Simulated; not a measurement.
# Y3Ag3Mg3Cd3S3, r2SCAN: a self-consistent calculation at fixed positions

Program: an electronic-structure code (development build), plane waves with its own PAW datasets. The cell is a stack of two films. It was generated, and needn't be a real material.

## Input

Lengths are in Å, energies in eV and positions fractional. Keys for the starting density, mixing and convergence are left out.

```yaml
crystal:
  lattice:
    - [4.278628, 0.026619, 0.012442]
    - [-0.055111, -8.770737, 0.085775]
    - [0.03215, -0.107051, 10.913267]
  atoms:
    - { symbol: "Y", position: [0.903926, 0.372002, 0.39212] }
    - { symbol: "Y", position: [0.892988, 0.882746, 0.297546] }
    - { symbol: "Y", position: [0.939243, 0.254536, 0.072655] }
    - { symbol: Ag, position: [0.405645, 0.159852, 0.258028] }
    - { symbol: Ag, position: [0.414876, 0.673775, 0.430695] }
    - { symbol: Ag, position: [0.920912, 0.678934, 0.077336] }
    - { symbol: Mg, position: [0.407357, 0.54156, 0.225063] }
    - { symbol: Mg, position: [0.408737, 0.051572, 0.503208] }
    - { symbol: Mg, position: [0.401289, 0.900716, 0.066682] }
    - { symbol: Cd, position: [0.316436, 0.481807, 0.658458] }
    - { symbol: Cd, position: [0.303325, 0.162432, 0.90265] }
    - { symbol: Cd, position: [0.830427, 0.825373, 0.790012] }
    - { symbol: S, position: [0.324639, 0.976053, 0.665314] }
    - { symbol: S, position: [0.312884, 0.644627, 0.909851] }
    - { symbol: S, position: [0.806458, 0.322636, 0.773876] }
kpoints:
  mp_grid: { grid: [4, 2, 2], shift: [0.5, 0.0, 0.0] }
magnetization:
  spin_polarized: false
scf:
  occupations: { method: gaussian, width: 0.0104 }
  lower_state_search: "off"
hamiltonian:
  pseudopotentials: { kind: paw }
  xc: r2scan
basis:
  ecutwfc: 500
```

## Result

- Free energy: -67692.3575 eV per cell, -4512.8238 eV per atom (its zero depends on the PAW datasets)
- Energy extrapolated to zero smearing: -67692.3574 eV per cell
- Valence electrons: 198
- k-points at the start of the run: 8
- Spin: not polarised

Electrons near each atom are the smooth valence density's integral over a sphere (radii in Å: Y 1.40, Ag 1.40, Mg 1.40, Cd 1.40, S 1.32). The spheres may overlap, only waves up to 11 Å⁻¹ are summed, and the values aren't ionic charges.

| Atom | Electrons |
|---|---|
| Y 1 | 8.66 |
| Y 2 | 8.70 |
| Y 3 | 8.77 |
| Ag 4 | 18.12 |
| Ag 5 | 18.05 |
| Ag 6 | 18.09 |
| Mg 7 | 8.93 |
| Mg 8 | 9.51 |
| Mg 9 | 8.82 |
| Cd 10 | 18.55 |
| Cd 11 | 18.78 |
| Cd 12 | 18.42 |
| S 13 | 5.45 |
| S 14 | 5.18 |
| S 15 | 5.15 |

Long-wave Fourier components of the smooth valence density, as its integral over the cell times exp(-iG·r), in electrons:

| h k l | d, Å | Re | Im |
|---|---|---|---|
| 0 0 1 | 10.912 | 10.4 | -9.03 |
| 0 1 0 | 8.769 | 0.60 | 10.5 |
| 0 1 1 | 6.902 | 12.0 | -1.66 |
| 0 1 -1 | 6.771 | 15.6 | -1.13 |
| 0 0 2 | 5.456 | -11.9 | 7.72 |
| 0 1 2 | 4.674 | 5.06 | 23.2 |
| 0 1 -2 | 4.592 | -7.27 | -9.18 |
| 0 2 0 | 4.385 | -16.4 | -22.5 |
| 1 0 0 | 4.278 | -20.7 | -31.1 |
| 0 2 1 | 4.096 | -52.6 | 1.51 |
| 0 2 -1 | 4.041 | -5.57 | -17.6 |
| 1 0 1 | 3.991 | 26.3 | 17.0 |
| 1 0 -1 | 3.975 | 22.6 | 2.08 |
| 1 -1 0 | 3.864 | 15.7 | -7.36 |

This state isn't known to be the ground state.
